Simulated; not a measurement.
# Ce2Ge2Ti2, PBE0: a self-consistent calculation at fixed positions

Program: an electronic-structure code (development build), plane waves with its own PAW datasets. The cell is a known structure type with other elements put in, then strained and with its atoms displaced. It was generated, and needn't be a real material.

## Input

Lengths are in Å, energies in eV and positions fractional. Keys for the starting density, mixing and convergence are left out.

```yaml
crystal:
  lattice:
    - [4.082752, 0.004379, 0.016019]
    - [0.004379, 4.007833, 0.044431]
    - [0.030186, 0.083726, 7.714084]
  atoms:
    - { symbol: Ce, position: [0.170747, 0.286346, 0.706174] }
    - { symbol: Ce, position: [0.731633, 0.739142, 0.326516] }
    - { symbol: Ge, position: [0.289136, 0.246819, 0.279159] }
    - { symbol: Ge, position: [0.756919, 0.755539, 0.763944] }
    - { symbol: Ti, position: [0.711838, 0.21364, 0.00057] }
    - { symbol: Ti, position: [0.230154, 0.742987, 0.977028] }
kpoints:
  mp_grid: { grid: [3, 3, 1], shift: [0, 0, 0] }
magnetization:
  spin_polarized: false
scf:
  occupations: { method: fermi_dirac, width: 0.0993 }
hamiltonian:
  pseudopotentials: { kind: paw }
  xc: pbe0
basis:
  ecutwfc: 420
```

## Result

The hybrid ran on the mesh above. Its free energy and density were then corrected to a 5×5×3 mesh, by adding the change that a PBE run showed between the two meshes.

- Free energy: -26746.0922 eV per cell, -4457.6820 eV per atom (its zero depends on the PAW datasets)
- Valence electrons: 76
- k-points at the start of the run: 5
- Spin: not polarised

Electrons near each atom are the smooth valence density's integral over a sphere (radii in Å: Ce 1.40, Ge 1.40, Ti 1.40). The spheres may overlap, only waves up to 11 Å⁻¹ are summed, and the values aren't ionic charges.

| Atom | Electrons |
|---|---|
| Ce 1 | 9.52 |
| Ce 2 | 9.34 |
| Ge 3 | 13.17 |
| Ge 4 | 13.42 |
| Ti 5 | 10.94 |
| Ti 6 | 11.00 |

Long-wave Fourier components of the smooth valence density, as its integral over the cell times exp(-iG·r), in electrons:

| h k l | d, Å | Re | Im |
|---|---|---|---|
| 0 0 1 | 7.713 | 13.2 | 2.50 |
| 1 0 0 | 4.083 | -0.76 | 0.88 |
| 0 1 0 | 4.007 | 0.26 | 0.35 |
| 0 0 2 | 3.856 | -13.5 | 10.3 |
| 1 0 1 | 3.620 | -10.3 | 8.09 |
| 1 0 -1 | 3.597 | 8.63 | -5.16 |
| 0 1 1 | 3.588 | -9.61 | 1.01 |
| 0 1 -1 | 3.524 | 13.7 | 2.66 |
| 1 1 0 | 2.863 | -13.5 | 5.35 |
| 1 -1 0 | 2.857 | 11.7 | -0.36 |
| 1 0 2 | 2.814 | -1.65 | -1.68 |
| 0 1 2 | 2.809 | -3.59 | 0.69 |
| 1 0 -2 | 2.793 | 0.72 | 1.87 |
| 0 1 -2 | 2.749 | 6.74 | 0.09 |

This state isn't known to be the ground state.
